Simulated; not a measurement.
# Nb2N2, PBE +U: a self-consistent calculation at fixed positions

Program: an electronic-structure code (development build), plane waves with its own PAW datasets. The cell is a known structure type with other elements put in, at an estimated volume. It was generated, and needn't be a real material.

## Input

Lengths are in Å, energies in eV and positions fractional. Keys for the starting density, mixing and convergence are left out.

```yaml
crystal:
  lattice:
    - [2.20757072, 2.20757072, 0.0]
    - [-2.20757072, 2.20757072, 0.0]
    - [0.0, 0.0, 4.41514145]
  symmetry: { detect: false, time_reversal: true }
  atoms:
    - { symbol: Nb, position: [0.0, 0.0, 0.0], spin: 2.0 }
    - { symbol: Nb, position: [0.5, 0.5, 0.5], spin: -2.0 }
    - { symbol: "N", position: [0.0, 0.0, 0.5] }
    - { symbol: "N", position: [0.5, 0.5, 0.0] }
kpoints:
  mp_grid: { grid: [6, 6, 4], shift: [0.0, 0.0, 0.5] }
magnetization:
  spin_polarized: true
scf:
  occupations: { method: fermi_dirac, width: 0.0146 }
  lower_state_search: "off"
hamiltonian:
  pseudopotentials: { kind: paw }
  xc: pbe
  hubbard:
    projectors: all-electron-ortho-atomic
    sites: [{ l: d, u_eff: 3.15, site: 0 }, { l: d, u_eff: 3.15, site: 1 }]
basis:
  ecutwfc: 420
```

## Result

- Free energy: -9869.0307 eV per cell, -2467.2577 eV per atom (its zero depends on the PAW datasets)
- Energy extrapolated to zero smearing: -9869.0301 eV per cell
- Valence electrons: 36
- k-points at the start of the run: 72
- Spin: collinear
- Total spin moment of the cell: about 0.0 μB

Electrons near each atom are the smooth valence density's integral over a sphere (radii in Å: Nb 1.40, N 1.02). The spheres may overlap, only waves up to 11 Å⁻¹ are summed, and the values aren't ionic charges. The spin moments are the program's own, from other spheres that don't overlap.

| Atom | Electrons | Spin moment, μB |
|---|---|---|
| Nb 1 | 11.70 | 0.38 |
| Nb 2 | 11.70 | -0.38 |
| N 3 | 5.09 | 0.00 |
| N 4 | 5.09 | 0.00 |

Long-wave Fourier components of the smooth valence density, as its integral over the cell times exp(-iG·r), in electrons:

| h k l | d, Å | Re | Im |
|---|---|---|---|
| 0 1 1 | 2.549 | 5.18 | 0.00 |
| 0 1 -1 | 2.549 | 5.18 | 0.00 |
| 1 0 1 | 2.549 | 5.18 | 0.00 |
| 1 0 -1 | 2.549 | 5.18 | 0.00 |
| 0 0 2 | 2.208 | 13.7 | 0.00 |
| 1 1 0 | 2.208 | 13.8 | 0.00 |
| 1 -1 0 | 2.208 | 13.8 | 0.00 |
| 1 1 2 | 1.561 | 6.44 | 0.00 |
| 1 1 -2 | 1.561 | 6.44 | 0.00 |
| 1 -1 2 | 1.561 | 6.44 | 0.00 |
| 1 -1 -2 | 1.561 | 6.44 | 0.00 |
| 0 2 0 | 1.561 | 6.43 | 0.00 |
| 2 0 0 | 1.561 | 6.43 | 0.00 |
| 0 1 3 | 1.331 | 0.83 | 0.00 |

This state isn't known to be the ground state.
